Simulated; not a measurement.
# Ni2F6, r2SCAN +U: a self-consistent calculation at fixed positions

Program: an electronic-structure code (development build), plane waves with its own PAW datasets. The cell is a known structure type with other elements put in, at an estimated volume. It was generated, and needn't be a real material.

## Input

Lengths are in Å, energies in eV and positions fractional. Keys for the starting density, mixing and convergence are left out.

```yaml
crystal:
  lattice:
    - [0.0, -2.68544389, 3.95762375]
    - [2.17613865, -1.57352567, -3.95762375]
    - [3.07958371, 1.57352567, 3.95762375]
  atoms:
    - { symbol: Ni, position: [0.0, 0.0, 0.0], spin: 2.0 }
    - { symbol: Ni, position: [0.5, 0.5, 0.5], spin: 2.0 }
    - { symbol: F, position: [0.417, 0.917, 0.75], spin: 0.0 }
    - { symbol: F, position: [0.083, 0.25, 0.75], spin: 0.0 }
    - { symbol: F, position: [0.75, 0.583, 0.75], spin: 0.0 }
    - { symbol: F, position: [0.583, 0.083, 0.25], spin: 0.0 }
    - { symbol: F, position: [0.917, 0.75, 0.25], spin: 0.0 }
    - { symbol: F, position: [0.25, 0.417, 0.25], spin: 0.0 }
kpoints:
  mp_grid: { grid: [5, 5, 4], shift: [0.0, 0.0, 0.0] }
magnetization:
  spin_polarized: true
scf:
  occupations: { method: fermi_dirac, width: 0.0101 }
hamiltonian:
  pseudopotentials: { kind: paw }
  xc: r2scan
  hubbard:
    projectors: all-electron-ortho-atomic
    sites: [{ species: Ni, l: d, u_eff: 6.39 }]
total_charge: 2
basis:
  ecutwfc: 500
```

## Result

- Free energy: -16547.6856 eV per cell, -2068.4607 eV per atom (its zero depends on the PAW datasets)
- Energy extrapolated to zero smearing: -16547.6849 eV per cell
- Valence electrons: 76
- k-points at the start of the run: 33
- Spin: collinear
- Total spin moment of the cell: about 8.0 μB

Electrons near each atom are the smooth valence density's integral over a sphere (radii in Å: Ni 1.38, F 0.96). The spheres may overlap, only waves up to 11 Å⁻¹ are summed, and the values aren't ionic charges. The spin moments are the program's own, from other spheres that don't overlap.

| Atom | Electrons | Spin moment, μB |
|---|---|---|
| Ni 1 | 17.42 | 2.43 |
| Ni 2 | 17.42 | 2.43 |
| F 3 | 6.55 | 0.48 |
| F 4 | 6.55 | 0.48 |
| F 5 | 6.55 | 0.48 |
| F 6 | 6.55 | 0.48 |
| F 7 | 6.55 | 0.48 |
| F 8 | 6.55 | 0.48 |

Long-wave Fourier components of the smooth valence density, as its integral over the cell times exp(-iG·r), in electrons:

| h k l | d, Å | Re | Im |
|---|---|---|---|
| 1 0 1 | 3.524 | 27.7 | 0.00 |
| 1 -1 0 | 3.524 | 27.7 | 0.00 |
| 0 1 -1 | 3.524 | 27.7 | 0.00 |
| 0 1 1 | 2.607 | 24.5 | 0.00 |
| 1 0 -1 | 2.607 | 24.5 | 0.00 |
| 1 -1 2 | 2.607 | 24.5 | 0.00 |
| 2 -1 1 | 2.391 | 9.38 | 0.00 |
| 1 1 0 | 2.391 | 9.38 | 0.00 |
| 1 -2 1 | 2.391 | 9.38 | 0.00 |
| 0 0 2 | 2.236 | -3.98 | 0.00 |
| 1 1 1 | 2.109 | 21.5 | 0.00 |
| 1 -2 0 | 2.109 | -21.5 | 0.00 |
| 2 -1 0 | 2.109 | 21.5 | 0.00 |
| 2 -1 2 | 2.109 | -21.5 | 0.00 |

This state isn't known to be the ground state.
